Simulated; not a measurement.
# Hg2Cl7PdRb2V, PBE: a self-consistent calculation at fixed positions

Program: an electronic-structure code (development build), plane waves with its own PAW datasets. The cell is a crystal's, with a point defect. It was generated, and needn't be a real material.

## Input

Lengths are in Å, energies in eV and positions fractional. Keys for the starting density, mixing and convergence are left out.

```yaml
crystal:
  lattice:
    - [5.716734, 3.38315, 0.114552]
    - [5.706349, -3.365714, 0.130286]
    - [3.151973, 0.026442, -9.165531]
  atoms:
    - { symbol: Hg, position: [0.13333, 0.134611, 0.598167] }
    - { symbol: Hg, position: [0.868538, 0.865774, 0.39832] }
    - { symbol: Cl, position: [0.910396, 0.92593, 0.689618] }
    - { symbol: Cl, position: [0.083521, 0.093544, 0.30351] }
    - { symbol: Cl, position: [0.893165, 0.37138, 0.86872] }
    - { symbol: Cl, position: [0.640376, 0.101559, 0.13058] }
    - { symbol: Cl, position: [0.091864, 0.642811, 0.134219] }
    - { symbol: Cl, position: [0.37532, 0.906487, 0.864663] }
    - { symbol: Pd, position: [0.998678, 0.9987, 0.995907] }
    - { symbol: Rb, position: [0.362344, 0.392482, 0.839899] }
    - { symbol: Rb, position: [0.621971, 0.639536, 0.164457] }
    - { symbol: Cl, position: [0.342165, 0.360397, 0.496243] }
    - { symbol: V, position: [0.638592, 0.658505, 0.502626] }
kpoints:
  mp_grid: { grid: [3, 3, 2], shift: [0.5, 0.5, 0.5] }
magnetization:
  spin_polarized: false
scf:
  occupations: { method: fermi_dirac }
  lower_state_search: "off"
hamiltonian:
  pseudopotentials: { kind: paw }
  xc: pbe
basis:
  ecutwfc: 420
```

## Result

- Free energy: -51609.2843 eV per cell, -3969.9449 eV per atom (its zero depends on the PAW datasets)
- Energy extrapolated to zero smearing: -51609.0071 eV per cell
- Valence electrons: 138
- k-points at the start of the run: 9
- Spin: not polarised

Electrons near each atom are the smooth valence density's integral over a sphere (radii in Å: Hg 1.40, Cl 1.28, Pd 1.40, Rb 1.40, V 1.40). The spheres may overlap, only waves up to 11 Å⁻¹ are summed, and the values aren't ionic charges.

| Atom | Electrons |
|---|---|
| Hg 1 | 18.55 |
| Hg 2 | 18.69 |
| Cl 3 | 6.21 |
| Cl 4 | 6.21 |
| Cl 5 | 6.25 |
| Cl 6 | 6.28 |
| Cl 7 | 6.28 |
| Cl 8 | 6.24 |
| Pd 9 | 17.48 |
| Rb 10 | 7.46 |
| Rb 11 | 7.47 |
| Cl 12 | 6.20 |
| V 13 | 11.73 |

Long-wave Fourier components of the smooth valence density, as its integral over the cell times exp(-iG·r), in electrons:

| h k l | d, Å | Re | Im |
|---|---|---|---|
| 0 0 1 | 9.231 | -10.7 | -0.09 |
| 1 0 0 | 5.739 | 30.8 | 4.23 |
| 0 1 0 | 5.732 | 31.1 | 5.48 |
| 1 1 1 | 5.474 | 35.8 | 6.16 |
| 1 1 0 | 5.441 | 9.52 | -4.66 |
| 1 0 1 | 5.280 | 18.4 | -3.43 |
| 0 1 1 | 5.252 | 18.1 | -4.46 |
| 0 0 2 | 4.615 | 24.7 | 0.83 |
| 0 1 -1 | 4.560 | -17.9 | -3.75 |
| 1 0 -1 | 4.549 | -17.3 | -2.81 |
| 1 1 2 | 4.209 | -9.29 | -4.05 |
| 1 1 -1 | 4.165 | 3.29 | 4.61 |
| 1 0 2 | 3.926 | -0.45 | 3.97 |
| 0 1 2 | 3.906 | -0.43 | 3.38 |

This state isn't known to be the ground state.
